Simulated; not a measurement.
# SmCu5, PBE: a self-consistent calculation at fixed positions

Program: an electronic-structure code (development build), plane waves with its own PAW datasets. The cell matches entry 1524505 of the Crystallography Open Database, at 1.030 times its volume per atom.

## Input

Lengths are in Å, energies in eV and positions fractional. Keys for the starting density, mixing and convergence are left out.

```yaml
crystal:
  lattice:
    - [5.12372205, 0.0, 0.0]
    - [-2.56186103, 4.43727053, 0.0]
    - [0.0, 0.0, 4.13916766]
  atoms:
    - { symbol: Sm, position: [0.0, 0.0, 0.0], spin: 5.0 }
    - { symbol: Cu, position: [0.3333, 0.6667, 0.0], spin: 1.0 }
    - { symbol: Cu, position: [0.6666, 0.3333, 0.0], spin: 1.0 }
    - { symbol: Cu, position: [0.5, 0.0, 0.5], spin: 1.0 }
    - { symbol: Cu, position: [0.5, 0.5, 0.5], spin: 1.0 }
    - { symbol: Cu, position: [0.0, 0.5, 0.5], spin: 1.0 }
kpoints:
  mp_grid: { grid: [4, 4, 4], shift: [0.0, 0.0, 0.0] }
magnetization:
  spin_polarized: true
scf:
  occupations: { method: fermi_dirac }
hamiltonian:
  pseudopotentials: { kind: paw }
  xc: pbe
basis:
  ecutwfc: 420
```

## Result

- Free energy: -41371.3041 eV per cell, -6895.2174 eV per atom (its zero depends on the PAW datasets)
- Energy extrapolated to zero smearing: -41371.1495 eV per cell
- Valence electrons: 111
- k-points at the start of the run: 36 (the crystal's symmetry wasn't imposed)
- Spin: collinear
- Total spin moment of the cell: about 6.1 μB

Electrons near each atom are the smooth valence density's integral over a sphere (radii in Å: Sm 1.40, Cu 1.40). The spheres may overlap, only waves up to 11 Å⁻¹ are summed, and the values aren't ionic charges. The spin moments are the program's own, from other spheres that don't overlap.

| Atom | Electrons | Spin moment, μB |
|---|---|---|
| Sm 1 | 13.80 | 5.57 |
| Cu 2 | 18.66 | 0.01 |
| Cu 3 | 18.66 | 0.01 |
| Cu 4 | 18.70 | 0.04 |
| Cu 5 | 18.70 | 0.04 |
| Cu 6 | 18.70 | 0.04 |

Long-wave Fourier components of the smooth valence density, as its integral over the cell times exp(-iG·r), in electrons:

| h k l | d, Å | Re | Im |
|---|---|---|---|
| 1 -1 0 | 4.437 | -21.7 | -0.01 |
| 1 0 0 | 4.437 | -21.7 | -0.01 |
| 0 1 0 | 4.437 | -21.7 | 0.00 |
| 0 0 1 | 4.139 | -5.09 | 0.00 |
| 1 -1 1 | 3.027 | 8.82 | 0.00 |
| 1 -1 -1 | 3.027 | 8.82 | 0.00 |
| 1 0 1 | 3.027 | 8.82 | 0.00 |
| 1 0 -1 | 3.027 | 8.82 | 0.00 |
| 0 1 1 | 3.027 | 8.83 | 0.00 |
| 0 1 -1 | 3.027 | 8.83 | 0.00 |
| 2 -1 0 | 2.562 | 20.8 | 0.02 |
| 1 -2 0 | 2.562 | 20.8 | 0.01 |
| 1 1 0 | 2.562 | 20.8 | 0.01 |
| 2 -2 0 | 2.219 | 30.6 | -0.01 |

This state isn't known to be the ground state. An open f shell has many self-consistent states, and a run often ends in a higher one.
